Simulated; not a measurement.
# Bi4B2O8, PBE: a self-consistent calculation at fixed positions

Program: an electronic-structure code (development build), plane waves with its own PAW datasets. The cell is a known structure type with other elements put in, at an estimated volume. It was generated, and needn't be a real material.

## Input

Lengths are in Å, energies in eV and positions fractional. Keys for the starting density, mixing and convergence are left out.

```yaml
crystal:
  lattice:
    - [-3.165604, 0.0, 5.322559]
    - [3.165604, 0.0, 5.322559]
    - [3.165604, 6.200101, 0.0]
  atoms:
    - { symbol: Bi, position: [0.48148, 0.48148, 0.25] }
    - { symbol: Bi, position: [0.76852, 0.76852, 0.25] }
    - { symbol: Bi, position: [0.51852, 0.51852, 0.75] }
    - { symbol: Bi, position: [0.23148, 0.23148, 0.75] }
    - { symbol: B, position: [0.125, 0.125, 0.25] }
    - { symbol: B, position: [0.875, 0.875, 0.75] }
    - { symbol: O, position: [0.3222, 0.1386, 0.0968] }
    - { symbol: O, position: [0.1386, 0.3222, 0.4032] }
    - { symbol: O, position: [0.2646, 0.7746, 0.4032] }
    - { symbol: O, position: [0.7746, 0.2646, 0.0968] }
    - { symbol: O, position: [0.6778, 0.8614, 0.9032] }
    - { symbol: O, position: [0.8614, 0.6778, 0.5968] }
    - { symbol: O, position: [0.7354, 0.2254, 0.5968] }
    - { symbol: O, position: [0.2254, 0.7354, 0.9032] }
kpoints:
  mp_grid: { grid: [4, 4, 3], shift: [0.5, 0.5, 0.5] }
magnetization:
  spin_polarized: false
scf:
  occupations: { method: fermi_dirac }
  lower_state_search: "off"
hamiltonian:
  pseudopotentials: { kind: paw }
  xc: pbe
basis:
  ecutwfc: 420
```

## Result

- Free energy: -54429.4437 eV per cell, -3887.8174 eV per atom (its zero depends on the PAW datasets)
- Energy extrapolated to zero smearing: -54429.4215 eV per cell
- Valence electrons: 114
- k-points at the start of the run: 16
- Spin: not polarised

Electrons near each atom are the smooth valence density's integral over a sphere (radii in Å: Bi 1.40, B 1.15, O 0.95). The spheres may overlap, only waves up to 11 Å⁻¹ are summed, and the values aren't ionic charges.

| Atom | Electrons |
|---|---|
| Bi 1 | 12.77 |
| Bi 2 | 12.77 |
| Bi 3 | 12.77 |
| Bi 4 | 12.77 |
| B 5 | 2.42 |
| B 6 | 2.42 |
| O 7 | 5.61 |
| O 8 | 5.61 |
| O 9 | 5.61 |
| O 10 | 5.61 |
| O 11 | 5.61 |
| O 12 | 5.61 |
| O 13 | 5.61 |
| O 14 | 5.61 |

Long-wave Fourier components of the smooth valence density, as its integral over the cell times exp(-iG·r), in electrons:

| h k l | d, Å | Re | Im |
|---|---|---|---|
| 0 1 0 | 4.983 | -14.2 | 0.00 |
| 0 1 1 | 4.983 | 14.2 | 0.00 |
| 1 0 0 | 4.983 | -14.2 | 0.00 |
| 1 0 -1 | 4.983 | -14.2 | 0.00 |
| 1 1 1 | 4.039 | 0.20 | 0.00 |
| 1 1 -1 | 4.039 | -0.20 | 0.00 |
| 0 1 2 | 3.292 | -2.16 | 0.00 |
| 0 1 -1 | 3.292 | 2.17 | 0.00 |
| 1 0 1 | 3.292 | -2.17 | 0.00 |
| 1 0 -2 | 3.292 | -2.16 | 0.00 |
| 0 0 2 | 3.100 | -22.2 | 0.00 |
| 1 2 0 | 3.003 | -26.3 | 0.00 |
| 1 2 1 | 3.003 | -26.3 | 0.00 |
| 2 1 0 | 3.003 | -26.3 | 0.00 |

This state isn't known to be the ground state.
